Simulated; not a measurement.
# Ru4Y2, r2SCAN: a self-consistent calculation at fixed positions

Program: an electronic-structure code (development build), plane waves with its own PAW datasets. The cell is a known structure type with other elements put in, at an estimated volume. It was generated, and needn't be a real material.

## Input

Lengths are in Å, energies in eV and positions fractional. Keys for the starting density, mixing and convergence are left out.

```yaml
crystal:
  lattice:
    - [2.287148, 3.961455, 0.0]
    - [-2.287148, 3.961455, 0.0]
    - [0.0, 0.0, 5.779879]
  atoms:
    - { symbol: Ru, position: [0.0, 0.0, 0.0] }
    - { symbol: Ru, position: [0.0, 0.0, 0.5] }
    - { symbol: "Y", position: [0.3333, 0.3334, 0.25] }
    - { symbol: "Y", position: [0.6666, 0.6667, 0.75] }
    - { symbol: Ru, position: [0.3333, 0.3334, 0.75] }
    - { symbol: Ru, position: [0.6666, 0.6667, 0.25] }
kpoints:
  mp_grid: { grid: [5, 5, 3], shift: [0.0, 0.0, 0.5] }
magnetization:
  spin_polarized: false
scf:
  occupations: { method: methfessel_paxton, width: 0.0227 }
  lower_state_search: "off"
hamiltonian:
  pseudopotentials: { kind: paw }
  xc: r2scan
basis:
  ecutwfc: 500
```

## Result

- Free energy: -31280.5475 eV per cell, -5213.4246 eV per atom (its zero depends on the PAW datasets)
- Energy extrapolated to zero smearing: -31280.5469 eV per cell
- Valence electrons: 86
- k-points at the start of the run: 18
- Spin: not polarised

Electrons near each atom are the smooth valence density's integral over a sphere (radii in Å: Ru 1.40, Y 1.40). The spheres may overlap, only waves up to 11 Å⁻¹ are summed, and the values aren't ionic charges.

| Atom | Electrons |
|---|---|
| Ru 1 | 15.01 |
| Ru 2 | 15.01 |
| Y 3 | 9.25 |
| Y 4 | 9.25 |
| Ru 5 | 15.24 |
| Ru 6 | 15.24 |

Long-wave Fourier components of the smooth valence density, as its integral over the cell times exp(-iG·r), in electrons:

| h k l | d, Å | Re | Im |
|---|---|---|---|
| 0 1 0 | 3.962 | 4.86 | 0.01 |
| 1 0 0 | 3.962 | 4.86 | -0.01 |
| 1 1 0 | 3.962 | 4.87 | 0.00 |
| 0 1 1 | 3.268 | 8.03 | 0.00 |
| 0 1 -1 | 3.268 | -8.03 | 0.00 |
| 1 0 1 | 3.268 | 8.03 | 0.00 |
| 1 0 -1 | 3.268 | -8.03 | 0.00 |
| 1 1 1 | 3.268 | -8.03 | 0.00 |
| 1 1 -1 | 3.268 | 8.03 | 0.00 |
| 0 0 2 | 2.890 | -10.0 | 0.00 |
| 0 1 2 | 2.335 | 25.5 | 0.00 |
| 0 1 -2 | 2.335 | 25.5 | 0.00 |
| 1 0 2 | 2.335 | 25.5 | 0.00 |
| 1 0 -2 | 2.335 | 25.5 | 0.00 |

This state isn't known to be the ground state.
